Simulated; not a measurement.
# O3PbTi, r2SCAN with spin-orbit coupling: a self-consistent calculation at fixed positions

Program: an electronic-structure code (development build), plane waves with its own PAW datasets. The cell is strained, with displaced atoms. It was generated, and needn't be a real material.

## Input

Lengths are in Å, energies in eV and positions fractional. Keys for the starting density, mixing and convergence are left out.

```yaml
crystal:
  lattice:
    - [3.91462006, 0.00104308, -0.00312334]
    - [0.00104308, 3.90579579, -0.0008105]
    - [-0.00330807, -0.00085844, 4.15334617]
  atoms:
    - { symbol: O, position: [0.50123225, 0.00376468, 0.61748468] }
    - { symbol: O, position: [0.00135741, 0.48516077, 0.6211362] }
    - { symbol: O, position: [0.5115969, 0.4911952, 0.13261158] }
    - { symbol: Pb, position: [0.01047652, 0.98819207, 0.99964279] }
    - { symbol: Ti, position: [0.5224169, 0.50076532, 0.52753484], spin: 1, spin_axis: [-0.0008, -0.00021, 1.0] }
kpoints:
  mp_grid: { grid: [5, 5, 4], shift: [0.5, 0.5, 0.0] }
magnetization:
  noncollinear: true
  spin_orbit: true
scf:
  occupations: { method: fermi_dirac }
hamiltonian:
  pseudopotentials: { kind: paw_fr }
  xc: r2scan
basis:
  ecutwfc: 500
```

## Result

- Free energy: -16101.1050 eV per cell, -3220.2210 eV per atom (its zero depends on the PAW datasets)
- Energy extrapolated to zero smearing: -16101.1050 eV per cell
- Valence electrons: 44
- k-points at the start of the run: 100
- Spin: spinor wavefunctions, with every site's spin moment under 0.01 μB

Electrons near each atom are the smooth valence density's integral over a sphere (radii in Å: O 0.95, Pb 1.40, Ti 1.40). The spheres may overlap, only waves up to 11 Å⁻¹ are summed, and the values aren't ionic charges.

| Atom | Electrons |
|---|---|
| O 1 | 5.74 |
| O 2 | 5.74 |
| O 3 | 5.82 |
| Pb 4 | 11.84 |
| Ti 5 | 12.43 |

Long-wave Fourier components of the smooth valence density, as the integral over the cell of the density times exp(-iG·r), in electrons:

| h k l | d, Å | Re | Im |
|---|---|---|---|
| 0 0 1 | 4.153 | -3.19 | 4.74 |
| 1 0 0 | 3.915 | -4.25 | 0.97 |
| 0 1 0 | 3.906 | -4.32 | -0.16 |
| 1 0 -1 | 2.851 | 10.9 | -3.32 |
| 1 0 1 | 2.846 | 11.0 | 0.92 |
| 0 1 -1 | 2.846 | 10.6 | -1.27 |
| 0 1 1 | 2.845 | 11.0 | 2.68 |
| 1 1 0 | 2.766 | 9.19 | -1.23 |
| 1 -1 0 | 2.764 | 9.10 | -2.06 |
| 1 1 -1 | 2.304 | 7.40 | 7.70 |
| 1 -1 -1 | 2.302 | 7.97 | 6.18 |
| 1 1 1 | 2.300 | 7.86 | -5.76 |
| 1 -1 1 | 2.300 | 7.11 | -7.22 |
| 0 0 2 | 2.077 | 9.38 | -11.3 |

This state isn't known to be the ground state.
